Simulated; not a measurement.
# B3NaBa4N6, PBE: a self-consistent calculation at fixed positions

Program: an electronic-structure code (development build), plane waves with its own PAW datasets. The cell is strained, with displaced atoms. It was generated, and needn't be a real material.

## Input

Lengths are in Å, energies in eV and positions fractional. Keys for the starting density, mixing and convergence are left out.

```yaml
crystal:
  lattice:
    - [-3.955641, 4.133894, 4.147945]
    - [3.989797, -3.871472, 3.919679]
    - [3.842003, 3.757833, -3.885523]
  atoms:
    - { symbol: B, position: [0.00378, 0.506151, 0.505062] }
    - { symbol: B, position: [0.494057, 0.999658, 0.498315] }
    - { symbol: B, position: [0.496078, 0.504135, 0.001308] }
    - { symbol: Na, position: [0.00204, 0.99964, 5.5e-05] }
    - { symbol: Ba, position: [0.501446, 0.50284, 0.501741] }
    - { symbol: Ba, position: [0.504417, 0.005381, 0.00689] }
    - { symbol: Ba, position: [0.99041, 0.993293, 0.49154] }
    - { symbol: Ba, position: [0.999662, 0.495093, 0.001698] }
    - { symbol: "N", position: [0.00218, 0.331183, 0.33087] }
    - { symbol: "N", position: [0.331198, 0.998993, 0.326744] }
    - { symbol: "N", position: [0.009072, 0.678315, 0.678192] }
    - { symbol: "N", position: [0.669296, 0.000889, 0.657508] }
    - { symbol: "N", position: [0.339519, 0.334622, 0.00013] }
    - { symbol: "N", position: [0.671357, 0.670925, 0.006156] }
kpoints:
  mp_grid: { grid: [3, 3, 4], shift: [0.5, 0.0, 0.5] }
magnetization:
  spin_polarized: false
scf:
  occupations: { method: fermi_dirac }
  lower_state_search: "off"
hamiltonian:
  pseudopotentials: { kind: paw }
  xc: pbe
basis:
  ecutwfc: 420
```

## Result

- Free energy: -28069.8110 eV per cell, -2004.9865 eV per atom (its zero depends on the PAW datasets)
- Energy extrapolated to zero smearing: -28069.8110 eV per cell
- Valence electrons: 88
- k-points at the start of the run: 18
- Spin: not polarised

Electrons near each atom are the smooth valence density's integral over a sphere (radii in Å: B 1.15, Na 1.40, Ba 1.40, N 1.02). The spheres may overlap, only waves up to 11 Å⁻¹ are summed, and the values aren't ionic charges.

| Atom | Electrons |
|---|---|
| B 1 | 4.39 |
| B 2 | 4.58 |
| B 3 | 4.45 |
| Na 4 | 8.32 |
| Ba 5 | 7.39 |
| Ba 6 | 7.39 |
| Ba 7 | 7.41 |
| Ba 8 | 7.40 |
| N 9 | 5.04 |
| N 10 | 5.09 |
| N 11 | 5.07 |
| N 12 | 5.08 |
| N 13 | 5.10 |
| N 14 | 5.04 |

Long-wave Fourier components of the smooth valence density, as the integral over the cell of the density times exp(-iG·r), in electrons:

| h k l | d, Å | Re | Im |
|---|---|---|---|
| 1 0 0 | 5.827 | 5.85 | 0.24 |
| 0 1 0 | 5.642 | 6.22 | 0.36 |
| 1 -1 0 | 5.636 | 6.02 | 0.11 |
| 1 0 -1 | 5.586 | 5.73 | -0.56 |
| 0 0 1 | 5.473 | 6.05 | -0.94 |
| 0 1 -1 | 5.455 | 5.53 | 0.10 |
| 1 1 -1 | 4.027 | 4.68 | -0.99 |
| 1 -1 1 | 3.938 | 4.75 | -0.75 |
| 1 -1 -1 | 3.914 | 4.33 | -0.48 |
| 2 0 -1 | 3.340 | -5.81 | 0.13 |
| 1 1 0 | 3.329 | -5.69 | 0.83 |
| 2 -1 0 | 3.325 | -6.54 | 0.51 |
| 2 -1 -1 | 3.271 | -6.41 | 0.09 |
| 1 0 1 | 3.268 | -5.55 | -0.01 |

This state isn't known to be the ground state.
